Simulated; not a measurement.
# HfSi, r2SCAN: a self-consistent calculation at fixed positions

Program: an electronic-structure code (development build), plane waves with its own PAW datasets. The cell is a known structure type with other elements put in, then strained and with its atoms displaced. It was generated, and needn't be a real material.

## Input

Lengths are in Å, energies in eV and positions fractional. Keys for the starting density, mixing and convergence are left out.

```yaml
crystal:
  lattice:
    - [0.017343, 2.597222, 2.612888]
    - [2.660007, 0.009892, 2.620339]
    - [2.684347, 2.629012, -0.014447]
  atoms:
    - { symbol: Hf, position: [0.513897, 0.495496, 0.485675] }
    - { symbol: Si, position: [0.017461, 0.008164, 0.977745] }
kpoints:
  mp_grid: { grid: [6, 6, 6], shift: [0.5, 0.0, 0.5] }
magnetization:
  spin_polarized: false
scf:
  occupations: { method: fermi_dirac }
  lower_state_search: "off"
hamiltonian:
  pseudopotentials: { kind: paw }
  xc: r2scan
basis:
  ecutwfc: 500
```

## Result

- Free energy: -16373.3081 eV per cell, -8186.6541 eV per atom (its zero depends on the PAW datasets)
- Energy extrapolated to zero smearing: -16373.3029 eV per cell
- Valence electrons: 30
- k-points at the start of the run: 108
- Spin: not polarised

Electrons near each atom are the smooth valence density's integral over a sphere (radii in Å: Hf 1.40, Si 1.40). The spheres may overlap, only waves up to 11 Å⁻¹ are summed, and the values aren't ionic charges.

| Atom | Electrons |
|---|---|
| Hf 1 | 24.11 |
| Si 2 | 3.79 |

Long-wave Fourier components of the smooth valence density, as its integral over the cell times exp(-iG·r), in electrons:

| h k l | d, Å | Re | Im |
|---|---|---|---|
| 0 0 1 | 3.066 | -16.3 | -1.41 |
| 1 1 1 | 3.043 | -16.3 | -0.57 |
| 0 1 0 | 3.029 | -16.3 | -0.56 |
| 1 0 0 | 3.017 | -16.2 | 1.39 |
| 0 1 1 | 2.663 | 16.6 | 1.95 |
| 1 1 0 | 2.624 | 16.4 | -1.05 |
| 1 0 1 | 2.608 | 16.3 | 0.06 |
| 1 1 2 | 1.878 | 11.1 | 1.35 |
| 1 0 -1 | 1.871 | 10.9 | -1.96 |
| 1 2 1 | 1.867 | 11.0 | 0.66 |
| 0 1 -1 | 1.857 | 10.9 | -0.67 |
| 1 -1 0 | 1.849 | 10.8 | -1.26 |
| 2 1 1 | 1.842 | 10.8 | -0.61 |
| 0 1 2 | 1.610 | -8.99 | -1.90 |

This state isn't known to be the ground state.
